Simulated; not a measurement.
# NNb, a composed functional: a self-consistent calculation at fixed positions

Program: an electronic-structure code (development build), plane waves with its own PAW datasets. The cell is a known structure type with other elements put in, at an estimated volume. It was generated, and needn't be a real material.

## Input

Lengths are in Å, energies in eV and positions fractional. Keys for the starting density, mixing and convergence are left out.

```yaml
crystal:
  lattice:
    - [1.44935973, 2.51036237, 0.0]
    - [-1.44935973, 2.51036237, 0.0]
    - [0.0, 0.0, 2.84445529]
  atoms:
    - { symbol: "N", position: [0.0, 0.0, 0.0] }
    - { symbol: Nb, position: [0.3333, 0.3334, 0.5] }
kpoints:
  mp_grid: { grid: [7, 7, 6], shift: [0.0, 0.0, 0.0] }
magnetization:
  spin_polarized: false
scf:
  occupations: { method: tetrahedron }
  lower_state_search: "off"
hamiltonian:
  pseudopotentials: { kind: paw }
  xc: { exchange: { slater: 0.29, rpbe: 0.71 }, correlation: pbe }
basis:
  ecutwfc: 420
```

## Result

- Free energy: -4894.8309 eV per cell, -2447.4154 eV per atom (its zero depends on the PAW datasets)
- Valence electrons: 18
- k-points at the start of the run: 64
- Spin: not polarised

Electrons near each atom are the smooth valence density's integral over a sphere (radii in Å: N 1.02, Nb 1.40). The spheres may overlap, only waves up to 11 Å⁻¹ are summed, and the values aren't ionic charges.

| Atom | Electrons |
|---|---|
| N 1 | 5.05 |
| Nb 2 | 11.95 |

Long-wave Fourier components of the smooth valence density, as its integral over the cell times exp(-iG·r), in electrons:

| h k l | d, Å | Re | Im |
|---|---|---|---|
| 0 0 1 | 2.845 | -3.21 | 0.00 |
| 0 1 0 | 2.510 | 0.12 | -4.64 |
| 1 0 0 | 2.510 | 0.12 | -4.64 |
| 1 1 0 | 2.510 | 0.12 | 4.64 |
| 0 1 1 | 1.882 | 3.49 | 2.79 |
| 0 1 -1 | 1.882 | 3.49 | 2.79 |
| 1 0 1 | 1.882 | 3.49 | 2.80 |
| 1 0 -1 | 1.882 | 3.49 | 2.80 |
| 1 1 1 | 1.882 | 3.49 | -2.80 |
| 1 1 -1 | 1.882 | 3.49 | -2.80 |
| 1 -1 0 | 1.449 | 2.56 | 0.00 |
| 1 2 0 | 1.449 | 2.56 | 0.00 |
| 2 1 0 | 1.449 | 2.56 | 0.00 |
| 0 0 2 | 1.422 | 2.44 | 0.00 |

This state isn't known to be the ground state.
